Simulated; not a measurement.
# MnO6MoSr2, Hartree-Fock: a self-consistent calculation at fixed positions

Program: an electronic-structure code (development build), plane waves with its own PAW datasets. The cell is a known structure type with other elements put in, at an estimated volume. It was generated, and needn't be a real material.

## Input

Lengths are in Å, energies in eV and positions fractional. Keys for the starting density, mixing and convergence are left out.

```yaml
crystal:
  lattice:
    - [0.0, 4.014347, 4.014347]
    - [4.014347, 0.0, 4.014347]
    - [4.014347, 4.014347, 0.0]
  atoms:
    - { symbol: Mn, position: [0.0, 0.0, 0.0] }
    - { symbol: O, position: [0.7357, 0.2643, 0.2643] }
    - { symbol: O, position: [0.2643, 0.7357, 0.2643] }
    - { symbol: O, position: [0.2643, 0.7357, 0.7357] }
    - { symbol: O, position: [0.7357, 0.2643, 0.7357] }
    - { symbol: O, position: [0.2643, 0.2643, 0.7357] }
    - { symbol: O, position: [0.7357, 0.7357, 0.2643] }
    - { symbol: Mo, position: [0.5, 0.5, 0.5] }
    - { symbol: Sr, position: [0.25, 0.25, 0.25] }
    - { symbol: Sr, position: [0.75, 0.75, 0.75] }
kpoints:
  mp_grid: { grid: [2, 2, 2], shift: [0, 0, 0] }
magnetization:
  spin_polarized: false
scf:
  occupations: { method: gaussian, width: 0.0273 }
hamiltonian:
  pseudopotentials: { kind: paw }
  xc: hf
basis:
  ecutwfc: 420
```

## Result

The hybrid ran on the mesh above. Its free energy and density were then corrected to a 4×4×4 mesh, by adding the change that a PBE run showed between the two meshes.

- Free energy: -19134.9790 eV per cell, -1913.4979 eV per atom (its zero depends on the PAW datasets)
- Valence electrons: 85
- k-points at the start of the run: 3
- Spin: not polarised

Electrons near each atom are the smooth valence density's integral over a sphere (radii in Å: Mn 1.40, O 0.95, Mo 1.40, Sr 1.40). The spheres may overlap, only waves up to 11 Å⁻¹ are summed, and the values aren't ionic charges.

| Atom | Electrons |
|---|---|
| Mn 1 | 14.42 |
| O 2 | 5.88 |
| O 3 | 5.88 |
| O 4 | 5.88 |
| O 5 | 5.88 |
| O 6 | 5.88 |
| O 7 | 5.88 |
| Mo 8 | 13.70 |
| Sr 9 | 7.91 |
| Sr 10 | 7.91 |

Long-wave Fourier components of the smooth valence density, as the integral over the cell of the density times exp(-iG·r), in electrons:

| h k l | d, Å | Re | Im |
|---|---|---|---|
| 0 0 1 | 4.635 | -0.49 | 0.00 |
| 0 1 0 | 4.635 | -0.49 | 0.00 |
| 1 0 0 | 4.635 | -0.49 | 0.00 |
| 1 1 1 | 4.635 | -0.49 | 0.00 |
| 0 1 1 | 4.014 | 19.6 | 0.00 |
| 1 0 1 | 4.014 | 19.6 | 0.00 |
| 1 1 0 | 4.014 | 19.6 | 0.00 |
| 0 1 -1 | 2.839 | 16.8 | 0.00 |
| 1 0 -1 | 2.839 | 16.8 | 0.00 |
| 1 1 2 | 2.839 | 16.8 | 0.00 |
| 1 -1 0 | 2.839 | 16.8 | 0.00 |
| 1 2 1 | 2.839 | 16.8 | 0.00 |
| 2 1 1 | 2.839 | 16.8 | 0.00 |
| 0 1 2 | 2.421 | 4.09 | 0.00 |

This state isn't known to be the ground state. Spin polarisation was switched off, and a magnetic state may lie much lower.
